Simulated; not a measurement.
# Ge2Au2Y2, a composed functional: a self-consistent calculation at fixed positions

Program: an electronic-structure code (development build), plane waves with its own PAW datasets. The cell is strained, with displaced atoms. It was generated, and needn't be a real material.

## Input

Lengths are in Å, energies in eV and positions fractional. Keys for the starting density, mixing and convergence are left out.

```yaml
crystal:
  lattice:
    - [2.162738, 3.793754, -0.063382]
    - [-2.215321, 3.824113, -0.015038]
    - [-0.08012, -0.075035, 7.455998]
  atoms:
    - { symbol: Ge, position: [0.315107, 0.341315, 0.813361] }
    - { symbol: Ge, position: [0.66613, 0.618484, 0.361256] }
    - { symbol: Au, position: [0.339376, 0.326738, 0.271365] }
    - { symbol: Au, position: [0.655087, 0.657069, 0.720322] }
    - { symbol: "Y", position: [0.030277, 0.987578, 0.02082] }
    - { symbol: "Y", position: [0.963038, 0.968739, 0.521654] }
kpoints:
  mp_grid: { grid: [5, 5, 3], shift: [0.5, 0.0, 0.0] }
magnetization:
  spin_polarized: false
scf:
  occupations: { method: fermi_dirac }
  lower_state_search: "off"
hamiltonian:
  pseudopotentials: { kind: paw }
  xc:
    exchange: { pbe: { weight: 1.0, kappa: 1.019, mu: 0.1281 } }
    correlation: lyp
basis:
  ecutwfc: 420
```

## Result

- Free energy: -42060.9558 eV per cell, -7010.1593 eV per atom (its zero depends on the PAW datasets)
- Energy extrapolated to zero smearing: -42060.9405 eV per cell
- Valence electrons: 88
- k-points at the start of the run: 38
- Spin: not polarised

Electrons near each atom are the smooth valence density's integral over a sphere (radii in Å: Ge 1.40, Au 1.40, Y 1.40). The spheres may overlap, only waves up to 11 Å⁻¹ are summed, and the values aren't ionic charges.

| Atom | Electrons |
|---|---|
| Ge 1 | 13.14 |
| Ge 2 | 13.30 |
| Au 3 | 18.02 |
| Au 4 | 18.10 |
| Y 5 | 8.80 |
| Y 6 | 9.03 |

Long-wave Fourier components of the smooth valence density, as the integral over the cell of the density times exp(-iG·r), in electrons:

| h k l | d, Å | Re | Im |
|---|---|---|---|
| 0 0 1 | 7.454 | -8.93 | 1.94 |
| 0 1 0 | 3.818 | -15.0 | -0.70 |
| 1 1 0 | 3.808 | -8.17 | -0.34 |
| 1 0 0 | 3.772 | -12.1 | -0.59 |
| 0 0 2 | 3.727 | -22.9 | 13.7 |
| 1 1 -1 | 3.420 | -5.34 | 9.52 |
| 0 1 1 | 3.411 | -3.82 | -9.54 |
| 1 0 -1 | 3.406 | 10.1 | -12.5 |
| 0 1 -1 | 3.386 | 13.5 | -8.73 |
| 1 1 1 | 3.363 | 8.05 | 5.46 |
| 1 0 1 | 3.327 | -1.94 | -12.5 |
| 1 1 -2 | 2.691 | 23.2 | 5.68 |
| 1 0 -2 | 2.691 | 19.0 | 13.9 |
| 0 1 2 | 2.679 | 28.6 | -5.41 |

This state isn't known to be the ground state.
